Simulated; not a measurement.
# SnS4Cu2HgCr, a composed functional: a self-consistent calculation at fixed positions

Program: an electronic-structure code (development build), plane waves with its own PAW datasets. The cell is a crystal's, with a point defect. It was generated, and needn't be a real material.

## Input

Lengths are in Å, energies in eV and positions fractional. Keys for the starting density, mixing and convergence are left out.

```yaml
crystal:
  lattice:
    - [0.073202, 5.676831, 0.056083]
    - [5.67397, 0.073202, 0.070755]
    - [2.804286, 2.820087, -5.401073]
  atoms:
    - { symbol: Sn, position: [0.486919, 0.508154, 0.995578] }
    - { symbol: S, position: [0.397331, 0.384347, 0.740257] }
    - { symbol: S, position: [0.624592, 0.115813, 0.289746] }
    - { symbol: S, position: [0.882309, 0.898398, 0.726148] }
    - { symbol: S, position: [0.120486, 0.580403, 0.268617] }
    - { symbol: Cu, position: [0.775938, 0.250122, 0.490767] }
    - { symbol: Cu, position: [0.25548, 0.76444, 0.485923] }
    - { symbol: Hg, position: [0.971953, 0.996288, 0.999563] }
    - { symbol: Cr, position: [0.225633, 0.218369, 0.497598] }
kpoints:
  mp_grid: { grid: [4, 4, 4], shift: [0.5, 0.5, 0.0] }
magnetization:
  spin_polarized: false
scf:
  occupations: { method: fermi_dirac, width: 0.0233 }
  lower_state_search: "off"
hamiltonian:
  pseudopotentials: { kind: paw }
  xc: { exchange: { slater: 0.75, rpw86: 0.25 }, correlation: lyp }
basis:
  ecutwfc: 420
```

## Result

- Free energy: -39326.4079 eV per cell, -4369.6009 eV per atom (its zero depends on the PAW datasets)
- Energy extrapolated to zero smearing: -39326.3950 eV per cell
- Valence electrons: 110
- k-points at the start of the run: 32
- Spin: not polarised

Electrons near each atom are the smooth valence density's integral over a sphere (radii in Å: Sn 1.40, S 1.32, Cu 1.40, Hg 1.40, Cr 1.40). The spheres may overlap, only waves up to 11 Å⁻¹ are summed, and the values aren't ionic charges.

| Atom | Electrons |
|---|---|
| Sn 1 | 12.52 |
| S 2 | 5.39 |
| S 3 | 5.50 |
| S 4 | 5.62 |
| S 5 | 5.61 |
| Cu 6 | 18.92 |
| Cu 7 | 18.49 |
| Hg 8 | 18.74 |
| Cr 9 | 13.83 |

Long-wave Fourier components of the smooth valence density, as its integral over the cell times exp(-iG·r), in electrons:

| h k l | d, Å | Re | Im |
|---|---|---|---|
| 0 0 1 | 5.462 | -20.9 | -2.23 |
| 0 1 0 | 5.085 | 9.08 | -12.0 |
| 1 0 0 | 5.076 | 9.09 | -9.60 |
| 1 0 1 | 4.996 | 0.41 | 12.3 |
| 0 1 1 | 4.983 | 0.81 | 13.3 |
| 1 1 1 | 4.063 | 2.75 | 10.6 |
| 1 -1 0 | 3.961 | 3.70 | 5.99 |
| 1 1 0 | 3.311 | 42.6 | 6.87 |
| 1 -1 1 | 3.212 | 42.6 | 15.4 |
| 1 1 2 | 3.212 | 41.3 | -11.6 |
| 1 -1 -1 | 3.201 | 40.8 | -11.7 |
| 0 1 -1 | 3.099 | 0.76 | 10.2 |
| 1 0 -1 | 3.092 | 1.78 | 11.3 |
| 1 0 2 | 3.038 | 8.71 | -8.74 |

This state isn't known to be the ground state.
